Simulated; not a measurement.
# S2Si2Zr2, PBE: a self-consistent calculation at fixed positions

Program: an electronic-structure code (development build), plane waves with its own PAW datasets. The cell is strained, with displaced atoms. It was generated, and needn't be a real material.

## Input

Lengths are in Å, energies in eV and positions fractional. Keys for the starting density, mixing and convergence are left out.

```yaml
crystal:
  lattice:
    - [3.489414, 0.07011, -0.013604]
    - [0.07011, 3.715925, -0.003489]
    - [-0.030919, -0.007931, 7.687674]
  atoms:
    - { symbol: S, position: [0.996956, 0.478798, 0.636633] }
    - { symbol: S, position: [0.501268, 0.925989, 0.372454] }
    - { symbol: Si, position: [0.915198, 0.004938, 0.009434] }
    - { symbol: Si, position: [0.493709, 0.566364, 0.011681] }
    - { symbol: Zr, position: [0.02223, 0.551066, 0.266939] }
    - { symbol: Zr, position: [0.542105, 0.010161, 0.718695] }
kpoints:
  mp_grid: { grid: [5, 5, 3], shift: [0.0, 0.0, 0.0] }
magnetization:
  spin_polarized: false
scf:
  occupations: { method: cold, width: 0.2313 }
  lower_state_search: "off"
hamiltonian:
  pseudopotentials: { kind: paw }
  xc: pbe
basis:
  ecutwfc: 420
```

## Result

- Free energy: -11448.7442 eV per cell, -1908.1240 eV per atom (its zero depends on the PAW datasets)
- Energy extrapolated to zero smearing: -11448.7391 eV per cell
- Valence electrons: 44
- k-points at the start of the run: 38
- Spin: not polarised

Electrons near each atom are the smooth valence density's integral over a sphere (radii in Å: S 1.32, Si 1.40, Zr 1.40). The spheres may overlap, only waves up to 11 Å⁻¹ are summed, and the values aren't ionic charges.

| Atom | Electrons |
|---|---|
| S 1 | 5.54 |
| S 2 | 5.63 |
| Si 3 | 3.74 |
| Si 4 | 3.76 |
| Zr 5 | 10.40 |
| Zr 6 | 10.18 |

Long-wave Fourier components of the smooth valence density, as its integral over the cell times exp(-iG·r), in electrons:

| h k l | d, Å | Re | Im |
|---|---|---|---|
| 0 0 1 | 7.688 | -3.66 | -0.40 |
| 0 0 2 | 3.844 | -11.3 | -1.76 |
| 0 1 0 | 3.714 | 0.13 | 3.74 |
| 1 0 0 | 3.487 | 0.01 | 1.73 |
| 0 1 -1 | 3.346 | -4.40 | -8.77 |
| 0 1 1 | 3.342 | 3.55 | 8.24 |
| 1 0 -1 | 3.185 | 3.04 | 8.27 |
| 1 0 1 | 3.167 | -2.04 | -7.51 |
| 0 1 -2 | 2.673 | 2.06 | -2.14 |
| 0 1 2 | 2.668 | -1.38 | 0.15 |
| 1 1 0 | 2.593 | -11.6 | 2.69 |
| 1 0 -2 | 2.593 | -1.39 | 0.95 |
| 1 0 2 | 2.573 | -0.07 | -1.30 |
| 0 0 3 | 2.562 | 8.18 | 0.04 |

This state isn't known to be the ground state.
